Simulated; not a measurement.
# Sr2Mg4, a composed functional: a self-consistent calculation at fixed positions

Program: an electronic-structure code (development build), plane waves with its own PAW datasets. The cell is a known structure type with other elements put in, at an estimated volume. It was generated, and needn't be a real material.

## Input

Lengths are in Å, energies in eV and positions fractional. Keys for the starting density, mixing and convergence are left out.

```yaml
crystal:
  lattice:
    - [0.0, 4.367076, 4.367076]
    - [4.367076, 0.0, 4.367076]
    - [4.367076, 4.367076, 0.0]
  atoms:
    - { symbol: Sr, position: [0.0, 0.0, 0.0] }
    - { symbol: Sr, position: [0.25, 0.25, 0.25] }
    - { symbol: Mg, position: [0.625, 0.625, 0.625] }
    - { symbol: Mg, position: [0.125, 0.625, 0.625] }
    - { symbol: Mg, position: [0.625, 0.625, 0.125] }
    - { symbol: Mg, position: [0.625, 0.125, 0.625] }
kpoints:
  mp_grid: { grid: [4, 4, 4], shift: [0.0, 0.0, 0.0] }
magnetization:
  spin_polarized: false
scf:
  occupations: { method: gaussian, width: 0.012 }
  lower_state_search: "off"
hamiltonian:
  pseudopotentials: { kind: paw }
  xc:
    exchange: { pbe: { weight: 1.0, kappa: 0.887, mu: 0.1872 } }
    correlation: pbe
basis:
  ecutwfc: 420
```

## Result

- Free energy: -14731.1124 eV per cell, -2455.1854 eV per atom (its zero depends on the PAW datasets)
- Energy extrapolated to zero smearing: -14731.1112 eV per cell
- Valence electrons: 60
- k-points at the start of the run: 8
- Spin: not polarised

Electrons near each atom are the smooth valence density's integral over a sphere (radii in Å: Sr 1.40, Mg 1.40). The spheres may overlap, only waves up to 11 Å⁻¹ are summed, and the values aren't ionic charges.

| Atom | Electrons |
|---|---|
| Sr 1 | 8.05 |
| Sr 2 | 8.05 |
| Mg 3 | 8.91 |
| Mg 4 | 8.91 |
| Mg 5 | 8.91 |
| Mg 6 | 8.91 |

Long-wave Fourier components of the smooth valence density, as its integral over the cell times exp(-iG·r), in electrons:

| h k l | d, Å | Re | Im |
|---|---|---|---|
| 0 0 1 | 5.043 | -4.95 | 4.95 |
| 0 1 0 | 5.043 | -4.95 | 4.95 |
| 1 0 0 | 5.043 | -4.95 | 4.95 |
| 1 1 1 | 5.043 | -4.95 | -4.95 |
| 0 1 -1 | 3.088 | 9.44 | 0.00 |
| 1 0 -1 | 3.088 | 9.44 | 0.00 |
| 1 1 2 | 3.088 | 9.44 | 0.00 |
| 1 2 1 | 3.088 | 9.44 | 0.00 |
| 1 -1 0 | 3.088 | 9.44 | 0.00 |
| 2 1 1 | 3.088 | 9.44 | 0.00 |
| 1 1 -1 | 2.633 | 13.3 | -13.3 |
| 1 2 0 | 2.633 | 13.3 | 13.3 |
| 2 1 0 | 2.633 | 13.3 | 13.3 |
| 2 2 1 | 2.633 | 13.3 | -13.3 |

This state isn't known to be the ground state.
